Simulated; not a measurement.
# C2AlH4F, HSE06: a self-consistent calculation at fixed positions

Program: an electronic-structure code (development build), plane waves with its own PAW datasets. The system is an isolated atom, molecule or cluster in a periodic box.

## Input

Lengths are in Å, energies in eV and positions fractional. Keys for the starting density, mixing and convergence are left out.

```yaml
crystal:
  lattice:
    - [15.688546, 0.0, 0.0]
    - [0.0, 12.822803, 0.0]
    - [0.0, 0.0, 14.04117]
  atoms:
    - { symbol: C, position: [0.611207949, 0.488579481, 0.563873208] }
    - { symbol: Al, position: [0.503146378, 0.519038527, 0.497133266] }
    - { symbol: C, position: [0.411542234, 0.546695558, 0.437601748] }
    - { symbol: H, position: [0.622467048, 0.536960151, 0.626070291] }
    - { symbol: H, position: [0.607565865, 0.409458875, 0.598586816] }
    - { symbol: H, position: [0.665334797, 0.498595345, 0.519075505] }
    - { symbol: F, position: [0.334665203, 0.511758707, 0.470824593] }
    - { symbol: H, position: [0.407348592, 0.590541125, 0.373929709] }
kpoints:
  mp_grid: { grid: [1, 1, 1], shift: [0, 0, 0] }
magnetization:
  spin_polarized: false
scf:
  occupations: { method: fermi_dirac, width: 0.0363 }
hamiltonian:
  pseudopotentials: { kind: paw }
  xc: hse06
basis:
  ecutwfc: 420
```

## Result

- Free energy: -1907.4239 eV per cell, -238.4280 eV per atom (its zero depends on the PAW datasets)
- Valence electrons: 22
- k-points at the start of the run: 1
- Spin: not polarised

Electrons near each atom are the smooth valence density's integral over a sphere (radii in Å: C 1.06, Al 1.40, H 0.66, F 0.96). The spheres may overlap, only waves up to 11 Å⁻¹ are summed, and the values aren't ionic charges.

| Atom | Electrons |
|---|---|
| C 1 | 4.44 |
| Al 2 | 2.66 |
| C 3 | 4.58 |
| H 4 | 0.87 |
| H 5 | 0.82 |
| H 6 | 0.89 |
| F 7 | 6.85 |
| H 8 | 0.91 |

Long-wave Fourier components of the smooth valence density, as its integral over the cell times exp(-iG·r), in electrons:

| h k l | d, Å | Re | Im |
|---|---|---|---|
| 1 0 0 | 15.688 | -15.4 | -4.11 |
| 0 0 1 | 14.041 | -20.0 | -0.69 |
| 0 1 0 | 12.823 | -20.7 | 1.91 |
| 1 0 1 | 10.463 | 9.65 | 4.61 |
| 1 0 -1 | 10.463 | 18.0 | 3.71 |
| 1 1 0 | 9.928 | 16.1 | 2.48 |
| 1 -1 0 | 9.928 | 12.7 | 5.45 |
| 0 1 1 | 9.469 | 19.9 | -1.07 |
| 0 1 -1 | 9.469 | 17.8 | -2.29 |
| 1 1 1 | 8.107 | -11.4 | -3.42 |
| 1 1 -1 | 8.107 | -17.6 | -2.01 |
| 1 -1 1 | 8.107 | -6.72 | -5.36 |
| 1 -1 -1 | 8.107 | -16.2 | -5.28 |
| 2 0 0 | 7.844 | 1.31 | 3.89 |

This state isn't known to be the ground state.
